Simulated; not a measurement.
# F6CaPb, LDA: a self-consistent calculation at fixed positions

Program: an electronic-structure code (development build), plane waves with its own PAW datasets. The cell is strained, with displaced atoms. It was generated, and needn't be a real material.

## Input

Lengths are in Å, energies in eV and positions fractional. Keys for the starting density, mixing and convergence are left out.

```yaml
crystal:
  lattice:
    - [-0.068386, 4.232881, 4.172108]
    - [4.273936, -0.124967, 4.228689]
    - [4.179349, 4.194875, -0.030379]
  atoms:
    - { symbol: F, position: [0.751743, 0.22722, 0.245742] }
    - { symbol: F, position: [0.256984, 0.766298, 0.235732] }
    - { symbol: F, position: [0.256863, 0.760478, 0.742985] }
    - { symbol: F, position: [0.760698, 0.242623, 0.77669] }
    - { symbol: F, position: [0.283858, 0.257398, 0.741338] }
    - { symbol: F, position: [0.751917, 0.76903, 0.251861] }
    - { symbol: Ca, position: [0.512304, 0.49386, 0.504031] }
    - { symbol: Pb, position: [0.003971, 0.028052, 0.980526] }
kpoints:
  mp_grid: { grid: [4, 4, 4], shift: [0.0, 0.5, 0.5] }
magnetization:
  spin_polarized: false
scf:
  occupations: { method: fermi_dirac }
  lower_state_search: "off"
hamiltonian:
  pseudopotentials: { kind: paw }
  xc: lda
basis:
  ecutwfc: 420
```

## Result

- Free energy: -18141.1310 eV per cell, -2267.6414 eV per atom (its zero depends on the PAW datasets)
- Energy extrapolated to zero smearing: -18141.1310 eV per cell
- Valence electrons: 66
- k-points at the start of the run: 32
- Spin: not polarised

Electrons near each atom are the smooth valence density's integral over a sphere (radii in Å: F 0.96, Ca 1.40, Pb 1.40). The spheres may overlap, only waves up to 11 Å⁻¹ are summed, and the values aren't ionic charges.

| Atom | Electrons |
|---|---|
| F 1 | 6.71 |
| F 2 | 6.64 |
| F 3 | 6.66 |
| F 4 | 6.74 |
| F 5 | 6.70 |
| F 6 | 6.67 |
| Ca 7 | 8.88 |
| Pb 8 | 12.27 |

Long-wave Fourier components of the smooth valence density, as its integral over the cell times exp(-iG·r), in electrons:

| h k l | d, Å | Re | Im |
|---|---|---|---|
| 0 1 0 | 5.014 | 5.48 | -2.00 |
| 1 0 0 | 4.925 | 1.42 | 0.42 |
| 0 0 1 | 4.869 | 3.81 | 1.29 |
| 1 1 1 | 4.822 | 4.63 | -0.29 |
| 1 0 1 | 4.273 | 29.2 | 0.33 |
| 0 1 1 | 4.258 | 29.1 | -2.96 |
| 1 1 0 | 4.215 | 28.9 | -0.62 |
| 1 -1 0 | 3.076 | 2.06 | 1.16 |
| 0 1 -1 | 3.032 | 1.94 | -0.76 |
| 1 2 1 | 3.004 | 2.30 | -1.77 |
| 1 0 -1 | 2.987 | 2.02 | 0.57 |
| 2 1 1 | 2.971 | 2.53 | 3.65 |
| 1 1 2 | 2.961 | 2.30 | -1.01 |
| 1 -1 1 | 2.616 | 1.06 | 2.58 |

This state isn't known to be the ground state.
